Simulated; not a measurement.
# Li4Br4, r2SCAN: a self-consistent calculation at fixed positions

Program: an electronic-structure code (development build), plane waves with its own PAW datasets. The cell is strained, with displaced atoms. It was generated, and needn't be a real material.

## Input

Lengths are in Å, energies in eV and positions fractional. Keys for the starting density, mixing and convergence are left out.

```yaml
crystal:
  lattice:
    - [-2.776379, 2.566578, 5.581513]
    - [2.610563, -2.65132, 5.540977]
    - [2.768389, 2.683867, -0.06264]
  atoms:
    - { symbol: Li, position: [0.991972, 0.004535, 0.0296] }
    - { symbol: Li, position: [0.99247, 0.479328, 0.501809] }
    - { symbol: Li, position: [0.487351, 0.000989, 0.502657] }
    - { symbol: Li, position: [0.485353, 0.507666, 0.032754] }
    - { symbol: Br, position: [0.271911, 0.240364, 0.999288] }
    - { symbol: Br, position: [0.277489, 0.755573, 0.500829] }
    - { symbol: Br, position: [0.744517, 0.263039, 0.509797] }
    - { symbol: Br, position: [0.745911, 0.759896, 0.020945] }
kpoints:
  mp_grid: { grid: [3, 3, 5], shift: [0.5, 0.5, 0.0] }
magnetization:
  spin_polarized: false
scf:
  occupations: { method: fermi_dirac }
  lower_state_search: "off"
hamiltonian:
  pseudopotentials: { kind: paw }
  xc: r2scan
basis:
  ecutwfc: 500
```

## Result

- Free energy: -12005.6534 eV per cell, -1500.7067 eV per atom (its zero depends on the PAW datasets)
- Energy extrapolated to zero smearing: -12005.6534 eV per cell
- Valence electrons: 40
- k-points at the start of the run: 23
- Spin: not polarised

Electrons near each atom are the smooth valence density's integral over a sphere (radii in Å: Li 1.40, Br 1.40). The spheres may overlap, only waves up to 11 Å⁻¹ are summed, and the values aren't ionic charges.

| Atom | Electrons |
|---|---|
| Li 1 | 2.51 |
| Li 2 | 2.52 |
| Li 3 | 2.70 |
| Li 4 | 2.65 |
| Br 5 | 6.19 |
| Br 6 | 6.19 |
| Br 7 | 6.19 |
| Br 8 | 6.17 |

Long-wave Fourier components of the smooth valence density, as the integral over the cell of the density times exp(-iG·r), in electrons:

| h k l | d, Å | Re | Im |
|---|---|---|---|
| 1 0 0 | 6.244 | -2.16 | -0.03 |
| 0 1 0 | 6.187 | 0.47 | -0.24 |
| 1 1 0 | 5.559 | -0.07 | -1.22 |
| 0 0 1 | 3.852 | -0.12 | -1.03 |
| 1 -1 0 | 3.748 | -0.05 | 0.09 |
| 1 0 -1 | 3.345 | -0.09 | -0.09 |
| 2 1 0 | 3.335 | -0.50 | -0.09 |
| 1 2 0 | 3.309 | -0.03 | 0.39 |
| 0 1 1 | 3.282 | 1.20 | 0.25 |
| 0 1 -1 | 3.259 | -0.15 | 0.24 |
| 1 0 1 | 3.216 | 0.41 | -0.03 |
| 1 1 -1 | 3.215 | -5.73 | 2.01 |
| 2 0 0 | 3.122 | -4.89 | 2.60 |
| 1 1 1 | 3.120 | -5.05 | 1.58 |

This state isn't known to be the ground state.
